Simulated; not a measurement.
# Ga4Se4, a composed functional: a self-consistent calculation at fixed positions

Program: an electronic-structure code (development build), plane waves with its own PAW datasets. The cell matches entry 1540926 of the Crystallography Open Database, at 1.013 times its volume per atom.

## Input

Lengths are in Å, energies in eV and positions fractional. Keys for the starting density, mixing and convergence are left out.

```yaml
crystal:
  lattice:
    - [3.7591197, 0.0, 0.0]
    - [-1.87955985, 3.25549006, 0.0]
    - [0.0, 0.0, 15.98755717]
  atoms:
    - { symbol: Ga, position: [0.0, 0.0, 0.075] }
    - { symbol: Ga, position: [0.0, 0.0, 0.925] }
    - { symbol: Se, position: [0.3333, 0.6667, 0.65] }
    - { symbol: Se, position: [0.3334, 0.6667, 0.35] }
    - { symbol: Se, position: [0.6667, 0.3333, 0.15] }
    - { symbol: Se, position: [0.6666, 0.3333, 0.85] }
    - { symbol: Ga, position: [0.6667, 0.3333, 0.575] }
    - { symbol: Ga, position: [0.6666, 0.3333, 0.425] }
kpoints:
  mp_grid: { grid: [6, 6, 2], shift: [0.0, 0.0, 0.5] }
magnetization:
  spin_polarized: false
scf:
  occupations: { method: fermi_dirac }
hamiltonian:
  pseudopotentials: { kind: paw }
  xc:
    exchange: { pbe: { weight: 1.0, kappa: 0.641, mu: 0.2504 } }
    correlation: { pbe: 1.0 }
basis:
  ecutwfc: 420
```

## Result

- Free energy: -37103.0953 eV per cell, -4637.8869 eV per atom (its zero depends on the PAW datasets)
- Energy extrapolated to zero smearing: -37103.0952 eV per cell
- Valence electrons: 116
- k-points at the start of the run: 21
- Spin: not polarised

Electrons near each atom are the smooth valence density's integral over a sphere (radii in Å: Ga 1.40, Se 1.40). The spheres may overlap, only waves up to 11 Å⁻¹ are summed, and the values aren't ionic charges.

| Atom | Electrons |
|---|---|
| Ga 1 | 12.13 |
| Ga 2 | 12.13 |
| Se 3 | 15.07 |
| Se 4 | 15.07 |
| Se 5 | 15.07 |
| Se 6 | 15.07 |
| Ga 7 | 12.13 |
| Ga 8 | 12.13 |

Long-wave Fourier components of the smooth valence density, as its integral over the cell times exp(-iG·r), in electrons:

| h k l | d, Å | Re | Im |
|---|---|---|---|
| 0 0 2 | 7.994 | 9.97 | 0.00 |
| 0 0 4 | 3.997 | -53.5 | 0.00 |
| 1 0 0 | 3.256 | -13.5 | 16.4 |
| 1 -1 0 | 3.256 | -13.5 | -16.4 |
| 0 1 0 | 3.256 | -13.5 | -16.4 |
| 1 0 1 | 3.190 | 25.1 | 8.68 |
| 1 0 -1 | 3.190 | 25.1 | 8.68 |
| 1 -1 1 | 3.190 | 25.1 | -8.68 |
| 1 -1 -1 | 3.190 | 25.1 | -8.68 |
| 0 1 1 | 3.190 | 25.1 | -8.68 |
| 0 1 -1 | 3.190 | 25.1 | -8.68 |
| 1 0 2 | 3.015 | 12.1 | 9.31 |
| 1 0 -2 | 3.015 | 12.1 | 9.34 |
| 1 -1 2 | 3.015 | 12.1 | -9.31 |

This state isn't known to be the ground state.
